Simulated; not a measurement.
# BiS, PBE: a self-consistent calculation at fixed positions

Program: an electronic-structure code (development build), plane waves with its own PAW datasets. The cell is a known structure type with other elements put in, then strained and with its atoms displaced. It was generated, and needn't be a real material.

## Input

Lengths are in Å, energies in eV and positions fractional. Keys for the starting density, mixing and convergence are left out.

```yaml
crystal:
  lattice:
    - [0.01603, 2.97298, 2.910822]
    - [3.028444, -0.031346, 2.958198]
    - [3.020164, 3.012076, -0.023066]
  atoms:
    - { symbol: Bi, position: [0.916129, 0.993329, 0.061869] }
    - { symbol: S, position: [0.495061, 0.333329, 0.575734] }
kpoints:
  mp_grid: { grid: [5, 5, 5], shift: [0.0, 0.0, 0.0] }
magnetization:
  spin_polarized: false
scf:
  occupations: { method: fermi_dirac }
  lower_state_search: "off"
hamiltonian:
  pseudopotentials: { kind: paw }
  xc: pbe
basis:
  ecutwfc: 420
```

## Result

- Free energy: -13298.4735 eV per cell, -6649.2367 eV per atom (its zero depends on the PAW datasets)
- Energy extrapolated to zero smearing: -13298.4450 eV per cell
- Valence electrons: 21
- k-points at the start of the run: 63
- Spin: not polarised

Electrons near each atom are the smooth valence density's integral over a sphere (radii in Å: Bi 1.40, S 1.32). The spheres may overlap, only waves up to 11 Å⁻¹ are summed, and the values aren't ionic charges.

| Atom | Electrons |
|---|---|
| Bi 1 | 12.72 |
| S 2 | 5.26 |

Long-wave Fourier components of the smooth valence density, as its integral over the cell times exp(-iG·r), in electrons:

| h k l | d, Å | Re | Im |
|---|---|---|---|
| 0 1 0 | 3.486 | 7.38 | -2.42 |
| 0 0 1 | 3.473 | 5.48 | -1.94 |
| 1 1 1 | 3.437 | 6.16 | -0.21 |
| 1 0 0 | 3.412 | 4.51 | 4.37 |
| 0 1 1 | 3.016 | 9.67 | -1.20 |
| 1 0 1 | 3.008 | 10.1 | -0.07 |
| 1 1 0 | 2.945 | 7.67 | 6.41 |
| 1 1 2 | 2.133 | 5.93 | -0.88 |
| 0 1 -1 | 2.130 | 4.51 | 3.09 |
| 1 -1 0 | 2.127 | 4.86 | 1.41 |
| 1 2 1 | 2.116 | 4.65 | 2.07 |
| 1 0 -1 | 2.099 | 3.83 | 4.31 |
| 2 1 1 | 2.080 | 4.37 | 3.65 |
| 1 -1 1 | 1.823 | 3.64 | 0.79 |

This state isn't known to be the ground state.
